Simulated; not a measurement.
# Te4Pd2I2S2Cu2Ce2O2, PBE: a self-consistent calculation at fixed positions

Program: an electronic-structure code (development build), plane waves with its own PAW datasets. The cell is a stack of two films. It was generated, and needn't be a real material.

## Input

Lengths are in Å, energies in eV and positions fractional. Keys for the starting density, mixing and convergence are left out.

```yaml
crystal:
  lattice:
    - [3.939076, -0.018991, 0.00761]
    - [0.020613, -4.256735, 0.049383]
    - [0.041614, -0.248787, 21.997225]
  atoms:
    - { symbol: Te, position: [0.909198, 0.607342, 0.571889] }
    - { symbol: Te, position: [0.891861, 0.578894, 0.161105] }
    - { symbol: Te, position: [0.958388, 0.236511, 0.469248] }
    - { symbol: Te, position: [0.911541, 0.257745, 0.26975] }
    - { symbol: Pd, position: [0.348347, 0.852445, 0.53547] }
    - { symbol: Pd, position: [0.475631, 0.922942, 0.206636] }
    - { symbol: I, position: [0.390413, 0.083828, 0.066697] }
    - { symbol: I, position: [0.389151, 0.718681, 0.358946] }
    - { symbol: S, position: [0.897495, 0.856375, 0.799978] }
    - { symbol: S, position: [0.355704, 0.404859, 0.69083] }
    - { symbol: Cu, position: [0.395122, 0.884184, 0.737132] }
    - { symbol: Cu, position: [0.789096, 0.401367, 0.752425] }
    - { symbol: Ce, position: [0.868354, 0.850639, 0.967864] }
    - { symbol: Ce, position: [0.315613, 0.4588, 0.853862] }
    - { symbol: O, position: [0.288189, 0.938758, 0.909241] }
    - { symbol: O, position: [0.848487, 0.394179, 0.921574] }
kpoints:
  mp_grid: { grid: [5, 4, 1], shift: [0.5, 0.0, 0.0] }
magnetization:
  spin_polarized: false
scf:
  occupations: { method: fermi_dirac }
  lower_state_search: "off"
hamiltonian:
  pseudopotentials: { kind: paw }
  xc: pbe
basis:
  ecutwfc: 420
```

## Result

- Free energy: -86239.5526 eV per cell, -5389.9720 eV per atom (its zero depends on the PAW datasets)
- Energy extrapolated to zero smearing: -86239.2934 eV per cell
- Valence electrons: 220
- k-points at the start of the run: 11
- Spin: not polarised

Electrons near each atom are the smooth valence density's integral over a sphere (radii in Å: Te 1.40, Pd 1.40, I 1.40, S 1.32, Cu 1.40, Ce 1.40, O 0.95). The spheres may overlap, only waves up to 11 Å⁻¹ are summed, and the values aren't ionic charges.

| Atom | Electrons |
|---|---|
| Te 1 | 14.43 |
| Te 2 | 14.18 |
| Te 3 | 13.98 |
| Te 4 | 13.99 |
| Pd 5 | 17.68 |
| Pd 6 | 17.34 |
| I 7 | 15.16 |
| I 8 | 15.03 |
| S 9 | 5.54 |
| S 10 | 5.40 |
| Cu 11 | 18.68 |
| Cu 12 | 18.85 |
| Ce 13 | 9.48 |
| Ce 14 | 9.39 |
| O 15 | 5.69 |
| O 16 | 5.67 |

Long-wave Fourier components of the smooth valence density, as its integral over the cell times exp(-iG·r), in electrons:

| h k l | d, Å | Re | Im |
|---|---|---|---|
| 0 0 1 | 21.993 | -3.85 | 8.24 |
| 0 0 2 | 10.996 | -22.2 | -6.53 |
| 0 0 3 | 7.331 | -28.3 | -2.11 |
| 0 0 4 | 5.498 | 40.6 | -1.59 |
| 0 0 5 | 4.399 | -8.45 | 46.6 |
| 0 1 0 | 4.256 | 6.68 | 18.6 |
| 0 1 1 | 4.196 | 6.93 | -23.1 |
| 0 1 -1 | 4.160 | 12.7 | 3.68 |
| 0 1 2 | 4.000 | 20.3 | -3.84 |
| 1 0 0 | 3.939 | -6.23 | -3.94 |
| 0 1 -2 | 3.939 | 3.38 | 9.24 |
| 1 0 1 | 3.880 | -6.69 | 5.40 |
| 1 0 -1 | 3.875 | -7.53 | 7.20 |
| 0 1 3 | 3.718 | -9.06 | -4.16 |

This state isn't known to be the ground state.
